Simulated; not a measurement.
# Cs3GaF6, r2SCAN: a self-consistent calculation at fixed positions

Program: an electronic-structure code (development build), plane waves with its own PAW datasets. The cell is strained, with displaced atoms. It was generated, and needn't be a real material.

## Input

Lengths are in Å, energies in eV and positions fractional. Keys for the starting density, mixing and convergence are left out.

```yaml
crystal:
  lattice:
    - [-0.160484, 4.65064, 4.601398]
    - [4.721136, -0.025281, 4.466196]
    - [4.771472, 4.565774, -0.075618]
  atoms:
    - { symbol: Cs, position: [0.715623, 0.769903, 0.718658] }
    - { symbol: Cs, position: [0.246596, 0.268927, 0.279659] }
    - { symbol: Cs, position: [0.014007, 0.952901, 0.982306] }
    - { symbol: Ga, position: [0.501207, 0.500821, 0.493984] }
    - { symbol: F, position: [0.263028, 0.737027, 0.685383] }
    - { symbol: F, position: [0.739561, 0.261663, 0.71682] }
    - { symbol: F, position: [0.733651, 0.27311, 0.283687] }
    - { symbol: F, position: [0.244736, 0.714164, 0.313616] }
    - { symbol: F, position: [0.678027, 0.677435, 0.324233] }
    - { symbol: F, position: [0.32523, 0.275106, 0.754242] }
kpoints:
  mp_grid: { grid: [3, 4, 4], shift: [0.5, 0.0, 0.0] }
magnetization:
  spin_polarized: false
scf:
  occupations: { method: fermi_dirac }
  lower_state_search: "off"
hamiltonian:
  pseudopotentials: { kind: paw }
  xc: r2scan
basis:
  ecutwfc: 500
```

## Result

- Free energy: -25717.5240 eV per cell, -2571.7524 eV per atom (its zero depends on the PAW datasets)
- Energy extrapolated to zero smearing: -25717.5240 eV per cell
- Valence electrons: 82
- k-points at the start of the run: 26
- Spin: not polarised

Electrons near each atom are the smooth valence density's integral over a sphere (radii in Å: Cs 1.40, Ga 1.40, F 0.96). The spheres may overlap, only waves up to 11 Å⁻¹ are summed, and the values aren't ionic charges.

| Atom | Electrons |
|---|---|
| Cs 1 | 6.69 |
| Cs 2 | 6.69 |
| Cs 3 | 6.78 |
| Ga 4 | 13.34 |
| F 5 | 6.74 |
| F 6 | 6.73 |
| F 7 | 6.70 |
| F 8 | 6.73 |
| F 9 | 6.89 |
| F 10 | 6.73 |

Long-wave Fourier components of the smooth valence density, as its integral over the cell times exp(-iG·r), in electrons:

| h k l | d, Å | Re | Im |
|---|---|---|---|
| 1 0 0 | 5.536 | -13.4 | -0.58 |
| 0 0 1 | 5.404 | -18.0 | 1.00 |
| 0 1 0 | 5.327 | -12.5 | 1.07 |
| 1 1 1 | 5.294 | -15.2 | 1.96 |
| 0 1 1 | 4.822 | 18.8 | 1.58 |
| 1 0 1 | 4.620 | 18.1 | -2.12 |
| 1 1 0 | 4.568 | 21.7 | 1.09 |
| 1 0 -1 | 3.393 | 12.0 | 0.13 |
| 1 -1 0 | 3.375 | 8.25 | -1.69 |
| 1 1 2 | 3.298 | 9.62 | -2.64 |
| 2 1 1 | 3.268 | 13.0 | 2.55 |
| 1 2 1 | 3.245 | 12.2 | 1.87 |
| 0 1 -1 | 3.228 | 11.1 | -7.66 |
| 1 -1 -1 | 2.941 | -3.86 | -1.68 |

This state isn't known to be the ground state.
